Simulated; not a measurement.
# Er2B12, a composed functional: a self-consistent calculation at fixed positions

Program: an electronic-structure code (development build), plane waves with its own PAW datasets. The cell is a slab in vacuum. It was generated, and needn't be a real material.

## Input

Lengths are in Å, energies in eV and positions fractional. Keys for the starting density, mixing and convergence are left out.

```yaml
crystal:
  lattice:
    - [3.963651, 0.0, 0.0]
    - [-0.074812, 4.034898, 0.0]
    - [0.0, 0.0, 23.76082589]
  atoms:
    - { symbol: Er, position: [0.998663, 0.005477, 0.38636929] }
    - { symbol: Er, position: [0.000412, 0.02909, 0.55768705] }
    - { symbol: B, position: [0.199492, 0.55115, 0.47396512] }
    - { symbol: B, position: [0.238733, 0.49201, 0.64226833] }
    - { symbol: B, position: [0.818596, 0.473502, 0.47910401] }
    - { symbol: B, position: [0.803079, 0.497938, 0.63746302] }
    - { symbol: B, position: [0.495534, 0.181997, 0.47856177] }
    - { symbol: B, position: [0.521736, 0.203235, 0.64138771] }
    - { symbol: B, position: [0.515159, 0.802854, 0.47610318] }
    - { symbol: B, position: [0.509928, 0.784202, 0.63894078] }
    - { symbol: B, position: [0.484489, 0.512277, 0.41906132] }
    - { symbol: B, position: [0.529945, 0.492943, 0.58213847] }
    - { symbol: B, position: [0.472585, 0.524418, 0.35773167] }
    - { symbol: B, position: [0.519629, 0.500265, 0.51846005] }
kpoints:
  mp_grid: { grid: [5, 5, 1], shift: [0.5, 0.5, 0.0] }
magnetization:
  spin_polarized: false
scf:
  occupations: { method: fermi_dirac }
  lower_state_search: "off"
hamiltonian:
  pseudopotentials: { kind: paw }
  xc: { exchange: { slater: 0.76, rpw86: 0.24 }, correlation: lyp }
efield:
  axis: 3
  dipole_correction: true
basis:
  ecutwfc: 420
```

## Result

- Free energy: -25504.3913 eV per cell, -1821.7422 eV per atom (its zero depends on the PAW datasets)
- Energy extrapolated to zero smearing: -25503.8511 eV per cell
- Valence electrons: 80
- k-points at the start of the run: 13
- Spin: not polarised

Electrons near each atom are the smooth valence density's integral over a sphere (radii in Å: Er 1.40, B 1.15). The spheres may overlap, only waves up to 11 Å⁻¹ are summed, and the values aren't ionic charges.

| Atom | Electrons |
|---|---|
| Er 1 | 19.90 |
| Er 2 | 20.02 |
| B 3 | 3.84 |
| B 4 | 3.44 |
| B 5 | 3.83 |
| B 6 | 3.48 |
| B 7 | 3.68 |
| B 8 | 3.44 |
| B 9 | 3.96 |
| B 10 | 3.48 |
| B 11 | 3.61 |
| B 12 | 3.64 |
| B 13 | 2.80 |
| B 14 | 4.42 |

Long-wave Fourier components of the smooth valence density, as its integral over the cell times exp(-iG·r), in electrons:

| h k l | d, Å | Re | Im |
|---|---|---|---|
| 0 0 1 | 23.761 | -66.1 | -1.07 |
| 0 0 2 | 11.880 | 32.8 | 1.06 |
| 0 0 3 | 7.920 | 0.88 | 1.31 |
| 0 0 4 | 5.940 | -19.3 | -6.76 |
| 0 0 5 | 4.752 | 19.2 | 14.0 |
| 0 1 0 | 4.035 | 20.4 | -2.99 |
| 0 1 1 | 3.978 | -16.2 | -2.90 |
| 0 1 -1 | 3.978 | -18.7 | 8.35 |
| 1 0 0 | 3.963 | 20.3 | 0.48 |
| 0 0 6 | 3.960 | -8.71 | -19.4 |
| 1 0 1 | 3.909 | -18.2 | -6.16 |
| 1 0 -1 | 3.909 | -16.8 | 5.12 |
| 0 1 2 | 3.821 | 7.26 | 4.19 |
| 0 1 -2 | 3.821 | 11.7 | -8.19 |

This state isn't known to be the ground state.
